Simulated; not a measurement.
# As8Pa4, PBE: a self-consistent calculation at fixed positions

Program: an electronic-structure code (development build), plane waves with its own PAW datasets. The cell is strained, with displaced atoms. It was generated, and needn't be a real material.

## Input

Lengths are in Å, energies in eV and positions fractional. Keys for the starting density, mixing and convergence are left out.

```yaml
crystal:
  lattice:
    - [8.131508, -0.061059, 0.067445]
    - [-0.03053, 4.012528, -0.005979]
    - [0.069068, -0.012247, 8.38059]
  atoms:
    - { symbol: As, position: [0.986034, 0.513904, 0.327449] }
    - { symbol: As, position: [0.490401, 0.49746, 0.345324] }
    - { symbol: As, position: [0.253908, 0.992996, 0.669738] }
    - { symbol: As, position: [0.764879, 0.014014, 0.662782] }
    - { symbol: As, position: [0.994499, 0.0299, 0.000346] }
    - { symbol: As, position: [0.494434, 0.967814, 0.991793] }
    - { symbol: As, position: [0.254344, 0.499064, 0.010956] }
    - { symbol: As, position: [0.746214, 0.516483, 0.997504] }
    - { symbol: Pa, position: [0.996677, 0.490522, 0.73818] }
    - { symbol: Pa, position: [0.492787, 0.500183, 0.735975] }
    - { symbol: Pa, position: [0.253542, 0.995908, 0.2619] }
    - { symbol: Pa, position: [0.752348, 0.994377, 0.2671] }
kpoints:
  mp_grid: { grid: [3, 5, 2], shift: [0.5, 0.0, 0.0] }
magnetization:
  spin_polarized: false
scf:
  occupations: { method: fermi_dirac }
  lower_state_search: "off"
hamiltonian:
  pseudopotentials: { kind: paw }
  xc: pbe
basis:
  ecutwfc: 420
```

## Result

- Free energy: -93450.4842 eV per cell, -7787.5404 eV per atom (its zero depends on the PAW datasets)
- Energy extrapolated to zero smearing: -93450.3105 eV per cell
- Valence electrons: 172
- k-points at the start of the run: 16
- Spin: not polarised

Electrons near each atom are the smooth valence density's integral over a sphere (radii in Å: As 1.40, Pa 1.40). The spheres may overlap, only waves up to 11 Å⁻¹ are summed, and the values aren't ionic charges.

| Atom | Electrons |
|---|---|
| As 1 | 14.22 |
| As 2 | 14.20 |
| As 3 | 14.22 |
| As 4 | 14.20 |
| As 5 | 14.12 |
| As 6 | 14.15 |
| As 7 | 14.16 |
| As 8 | 14.11 |
| Pa 9 | 9.72 |
| Pa 10 | 9.70 |
| Pa 11 | 9.70 |
| Pa 12 | 9.70 |

Long-wave Fourier components of the smooth valence density, as its integral over the cell times exp(-iG·r), in electrons:

| h k l | d, Å | Re | Im |
|---|---|---|---|
| 0 0 1 | 8.380 | 23.8 | 0.24 |
| 1 0 0 | 8.130 | 0.15 | 0.06 |
| 1 0 1 | 5.884 | 0.10 | -1.41 |
| 1 0 -1 | 5.787 | 0.46 | -0.28 |
| 0 0 2 | 4.190 | -4.72 | 0.47 |
| 2 0 0 | 4.065 | -0.09 | 9.62 |
| 0 1 0 | 4.012 | -0.40 | 1.66 |
| 1 0 2 | 3.750 | -5.19 | -2.04 |
| 1 0 -2 | 3.700 | -1.02 | 3.83 |
| 2 0 1 | 3.681 | 0.06 | -13.8 |
| 2 0 -1 | 3.634 | -0.41 | 10.9 |
| 0 1 -1 | 3.623 | -1.93 | -13.9 |
| 1 -1 0 | 3.620 | 1.16 | 3.52 |
| 0 1 1 | 3.615 | 1.60 | 16.2 |

This state isn't known to be the ground state.
